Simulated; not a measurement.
# PbGeS4Li2N, PBE: a self-consistent calculation at fixed positions

Program: an electronic-structure code (development build), plane waves with its own PAW datasets. The cell is a crystal's, with a point defect. It was generated, and needn't be a real material.

## Input

Lengths are in Å, energies in eV and positions fractional. Keys for the starting density, mixing and convergence are left out.

```yaml
crystal:
  lattice:
    - [-3.426458, 3.330558, 4.0297]
    - [3.302728, -3.31649, 3.913883]
    - [3.597023, 3.487056, -4.017876]
  atoms:
    - { symbol: Pb, position: [0.955011, 0.987719, 0.988511] }
    - { symbol: Ge, position: [0.492808, 0.476564, 0.009091] }
    - { symbol: S, position: [0.455302, 0.475363, 0.61913] }
    - { symbol: S, position: [0.527336, 0.124291, 0.990741] }
    - { symbol: S, position: [0.891301, 0.882913, 0.421313] }
    - { symbol: S, position: [0.147995, 0.538577, 0.025279] }
    - { symbol: Li, position: [0.733708, 0.256972, 0.494527] }
    - { symbol: Li, position: [0.265643, 0.757278, 0.495229] }
    - { symbol: "N", position: [0.599692, 0.721632, 0.506978] }
kpoints:
  mp_grid: { grid: [4, 4, 4], shift: [0.0, 0.0, 0.5] }
magnetization:
  spin_polarized: false
scf:
  occupations: { method: fermi_dirac, width: 0.1352 }
  lower_state_search: "off"
hamiltonian:
  pseudopotentials: { kind: paw }
  xc: pbe
basis:
  ecutwfc: 420
```

## Result

- Free energy: -20604.5258 eV per cell, -2289.3918 eV per atom (its zero depends on the PAW datasets)
- Energy extrapolated to zero smearing: -20604.4369 eV per cell
- Valence electrons: 63
- k-points at the start of the run: 32
- Spin: not polarised

Electrons near each atom are the smooth valence density's integral over a sphere (radii in Å: Pb 1.40, Ge 1.40, S 1.32, Li 1.40, N 1.02). The spheres may overlap, only waves up to 11 Å⁻¹ are summed, and the values aren't ionic charges.

| Atom | Electrons |
|---|---|
| Pb 1 | 11.80 |
| Ge 2 | 13.02 |
| S 3 | 5.26 |
| S 4 | 5.37 |
| S 5 | 5.16 |
| S 6 | 5.25 |
| Li 7 | 2.51 |
| Li 8 | 2.93 |
| N 9 | 4.45 |

Long-wave Fourier components of the smooth valence density, as its integral over the cell times exp(-iG·r), in electrons:

| h k l | d, Å | Re | Im |
|---|---|---|---|
| 1 0 -1 | 5.286 | -0.36 | -0.44 |
| 1 0 0 | 5.182 | -8.16 | 3.73 |
| 0 1 -1 | 5.158 | -2.98 | -7.24 |
| 0 1 0 | 5.127 | -4.03 | 3.65 |
| 0 0 1 | 4.970 | 15.1 | 0.58 |
| 1 -1 0 | 4.728 | 21.9 | 4.29 |
| 1 1 -1 | 3.970 | 9.22 | 9.30 |
| 1 -1 -1 | 3.445 | 9.68 | -2.76 |
| 1 -1 1 | 3.406 | 9.17 | -0.63 |
| 1 1 -2 | 3.131 | 17.8 | 9.33 |
| 2 0 -1 | 3.078 | 18.4 | -0.46 |
| 1 1 0 | 3.074 | 19.1 | 9.95 |
| 0 2 -1 | 3.005 | 22.8 | -3.29 |
| 1 0 -2 | 2.945 | -2.73 | -2.89 |

This state isn't known to be the ground state.
